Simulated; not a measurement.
# Te2Rb4N6, PBE: a self-consistent calculation at fixed positions

Program: an electronic-structure code (development build), plane waves with its own PAW datasets. The cell is a known structure type with other elements put in, at an estimated volume. It was generated, and needn't be a real material.

## Input

Lengths are in Å, energies in eV and positions fractional. Keys for the starting density, mixing and convergence are left out.

```yaml
crystal:
  lattice:
    - [0.0, 6.511557, 0.0]
    - [5.647369, -3.255778, 0.0]
    - [0.0, 0.0, -7.526475]
  atoms:
    - { symbol: Te, position: [0.34, 0.68, 0.648] }
    - { symbol: Te, position: [0.66, 0.32, 0.352] }
    - { symbol: Rb, position: [0.666, 0.332, 0.875] }
    - { symbol: Rb, position: [0.334, 0.668, 0.125] }
    - { symbol: "N", position: [0.766, 0.532, 0.546] }
    - { symbol: "N", position: [0.234, 0.468, 0.454] }
    - { symbol: Rb, position: [0.0, 0.0, 0.5] }
    - { symbol: Rb, position: [0.0, 0.0, 0.0] }
    - { symbol: "N", position: [0.19, 0.81, 0.781] }
    - { symbol: "N", position: [0.38, 0.19, 0.219] }
    - { symbol: "N", position: [0.81, 0.19, 0.219] }
    - { symbol: "N", position: [0.62, 0.81, 0.781] }
kpoints:
  mp_grid: { grid: [3, 3, 3], shift: [0.0, 0.0, 0.5] }
magnetization:
  spin_polarized: false
scf:
  occupations: { method: fermi_dirac }
  lower_state_search: "off"
hamiltonian:
  pseudopotentials: { kind: paw }
  xc: pbe
basis:
  ecutwfc: 420
```

## Result

- Free energy: -29321.5952 eV per cell, -2443.4663 eV per atom (its zero depends on the PAW datasets)
- Energy extrapolated to zero smearing: -29321.4996 eV per cell
- Valence electrons: 98
- k-points at the start of the run: 10
- Spin: not polarised

Electrons near each atom are the smooth valence density's integral over a sphere (radii in Å: Te 1.40, Rb 1.40, N 1.02). The spheres may overlap, only waves up to 11 Å⁻¹ are summed, and the values aren't ionic charges.

| Atom | Electrons |
|---|---|
| Te 1 | 14.91 |
| Te 2 | 14.91 |
| Rb 3 | 7.48 |
| Rb 4 | 7.48 |
| N 5 | 4.68 |
| N 6 | 4.68 |
| Rb 7 | 7.52 |
| Rb 8 | 7.53 |
| N 9 | 4.74 |
| N 10 | 4.74 |
| N 11 | 4.74 |
| N 12 | 4.74 |

Long-wave Fourier components of the smooth valence density, as its integral over the cell times exp(-iG·r), in electrons:

| h k l | d, Å | Re | Im |
|---|---|---|---|
| 0 0 1 | 7.527 | -11.8 | 0.00 |
| 0 1 0 | 5.647 | -6.35 | 0.00 |
| 1 0 0 | 5.641 | -9.70 | 0.00 |
| 1 -1 0 | 5.641 | -9.70 | 0.00 |
| 0 1 1 | 4.517 | -15.2 | 0.00 |
| 0 1 -1 | 4.517 | 38.1 | 0.00 |
| 1 0 1 | 4.514 | 9.96 | 0.00 |
| 1 0 -1 | 4.514 | -6.57 | 0.00 |
| 1 -1 1 | 4.514 | -6.57 | 0.00 |
| 1 -1 -1 | 4.514 | 9.96 | 0.00 |
| 0 0 2 | 3.763 | -3.71 | 0.00 |
| 1 1 0 | 3.259 | 36.7 | 0.00 |
| 1 -2 0 | 3.259 | 36.7 | 0.00 |
| 2 -1 0 | 3.256 | 31.9 | 0.00 |

This state isn't known to be the ground state.
